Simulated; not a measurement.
# ClAl, PBE: a self-consistent calculation at fixed positions

Program: an electronic-structure code (development build), plane waves with its own PAW datasets. The system is an isolated atom, molecule or cluster in a periodic box.

## Input

Lengths are in Å, energies in eV and positions fractional. Keys for the starting density, mixing and convergence are left out.

```yaml
crystal:
  lattice:
    - [9.749162, 0.0, 0.0]
    - [0.0, 8.547966, 0.0]
    - [0.0, 0.0, 8.685955]
  atoms:
    - { symbol: Cl, position: [0.347575, 0.085304, 0.749471] }
    - { symbol: Al, position: [0.08098, 0.02638, 0.694327] }
kpoints:
  mp_grid: { grid: [1, 1, 1], shift: [0.0, 0.0, 0.0] }
magnetization:
  spin_polarized: false
scf:
  occupations: { method: fermi_dirac }
  lower_state_search: "off"
hamiltonian:
  pseudopotentials: { kind: paw }
  xc: pbe
basis:
  ecutwfc: 420
```

## Result

- Free energy: -1616.5308 eV per cell, -808.2654 eV per atom (its zero depends on the PAW datasets)
- Energy extrapolated to zero smearing: -1616.5308 eV per cell
- Valence electrons: 10
- k-points at the start of the run: 1
- Spin: not polarised

Electrons near each atom are the smooth valence density's integral over a sphere (radii in Å: Cl 1.28, Al 1.40). The spheres may overlap, only waves up to 11 Å⁻¹ are summed, and the values aren't ionic charges.

| Atom | Electrons |
|---|---|
| Cl 1 | 6.10 |
| Al 2 | 1.48 |

Long-wave Fourier components of the smooth valence density, as its integral over the cell times exp(-iG·r), in electrons:

| h k l | d, Å | Re | Im |
|---|---|---|---|
| 1 0 0 | 9.749 | -2.07 | -6.68 |
| 0 0 1 | 8.686 | -0.76 | 8.75 |
| 0 1 0 | 8.548 | 7.88 | -3.78 |
| 1 0 1 | 6.485 | 5.41 | -1.84 |
| 1 0 -1 | 6.485 | -6.48 | 2.41 |
| 1 1 0 | 6.427 | -4.33 | -3.65 |
| 1 -1 0 | 6.427 | 1.24 | -6.82 |
| 0 1 1 | 6.093 | 2.77 | 7.01 |
| 0 1 -1 | 6.093 | -4.02 | -6.79 |
| 1 1 1 | 5.167 | 2.80 | -3.83 |
| 1 1 -1 | 5.167 | -3.59 | 4.40 |
| 1 -1 1 | 5.167 | 5.64 | 1.09 |
| 1 -1 -1 | 5.167 | -6.63 | -0.74 |
| 2 0 0 | 4.875 | -1.21 | 4.23 |

This state isn't known to be the ground state.
